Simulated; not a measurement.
# Ho2Si4Mn4, PBE: a self-consistent calculation at fixed positions

Program: an electronic-structure code (development build), plane waves with its own PAW datasets. The cell is strained, with displaced atoms. It was generated, and needn't be a real material.

## Input

Lengths are in Å, energies in eV and positions fractional. Keys for the starting density, mixing and convergence are left out.

```yaml
crystal:
  lattice:
    - [-0.232094, 7.597673, -0.06286]
    - [3.895251, -0.116047, 0.071546]
    - [1.794208, 1.883301, -5.144107]
  atoms:
    - { symbol: Ho, position: [0.000567, 0.007228, 0.998252] }
    - { symbol: Ho, position: [0.494564, 0.000823, 0.99616] }
    - { symbol: Si, position: [0.184554, 0.358396, 0.252343] }
    - { symbol: Si, position: [0.675362, 0.387977, 0.257448] }
    - { symbol: Si, position: [0.336023, 0.655776, 0.725306] }
    - { symbol: Si, position: [0.815286, 0.6505, 0.745138] }
    - { symbol: Mn, position: [0.370257, 0.269944, 0.47891] }
    - { symbol: Mn, position: [0.865553, 0.226765, 0.516444] }
    - { symbol: Mn, position: [0.131455, 0.778526, 0.483765] }
    - { symbol: Mn, position: [0.610483, 0.731155, 0.520841] }
kpoints:
  mp_grid: { grid: [3, 5, 4], shift: [0.5, 0.0, 0.5] }
magnetization:
  spin_polarized: false
scf:
  occupations: { method: gaussian, width: 0.2616 }
  lower_state_search: "off"
hamiltonian:
  pseudopotentials: { kind: paw }
  xc: pbe
basis:
  ecutwfc: 420
```

## Result

- Free energy: -40776.0020 eV per cell, -4077.6002 eV per atom (its zero depends on the PAW datasets)
- Energy extrapolated to zero smearing: -40775.1383 eV per cell
- Valence electrons: 118
- k-points at the start of the run: 30
- Spin: not polarised

Electrons near each atom are the smooth valence density's integral over a sphere (radii in Å: Ho 1.40, Si 1.40, Mn 1.40). The spheres may overlap, only waves up to 11 Å⁻¹ are summed, and the values aren't ionic charges.

| Atom | Electrons |
|---|---|
| Ho 1 | 18.98 |
| Ho 2 | 19.03 |
| Si 3 | 4.01 |
| Si 4 | 3.87 |
| Si 5 | 4.22 |
| Si 6 | 3.95 |
| Mn 7 | 15.18 |
| Mn 8 | 14.98 |
| Mn 9 | 15.02 |
| Mn 10 | 15.24 |

Long-wave Fourier components of the smooth valence density, as the integral over the cell of the density times exp(-iG·r), in electrons:

| h k l | d, Å | Re | Im |
|---|---|---|---|
| 1 0 0 | 7.087 | -2.13 | -1.66 |
| 0 0 1 | 5.161 | -17.6 | 0.59 |
| 1 0 1 | 5.135 | -2.98 | -0.02 |
| 0 1 0 | 3.683 | 27.2 | -0.42 |
| 1 0 -1 | 3.604 | 5.44 | 0.86 |
| 0 1 1 | 3.596 | 23.8 | 0.03 |
| 2 0 1 | 3.578 | 26.7 | 1.70 |
| 2 0 0 | 3.544 | 25.3 | 1.19 |
| 1 -1 0 | 3.520 | 3.89 | 0.75 |
| 1 1 1 | 3.321 | -2.13 | -0.17 |
| 1 -1 -1 | 3.103 | 0.73 | -0.23 |
| 1 1 0 | 3.063 | 5.29 | -2.28 |
| 2 -1 0 | 2.800 | -10.3 | -1.59 |
| 1 0 2 | 2.763 | 5.55 | -1.28 |

This state isn't known to be the ground state. Spin polarisation was switched off, and a magnetic state may lie much lower.
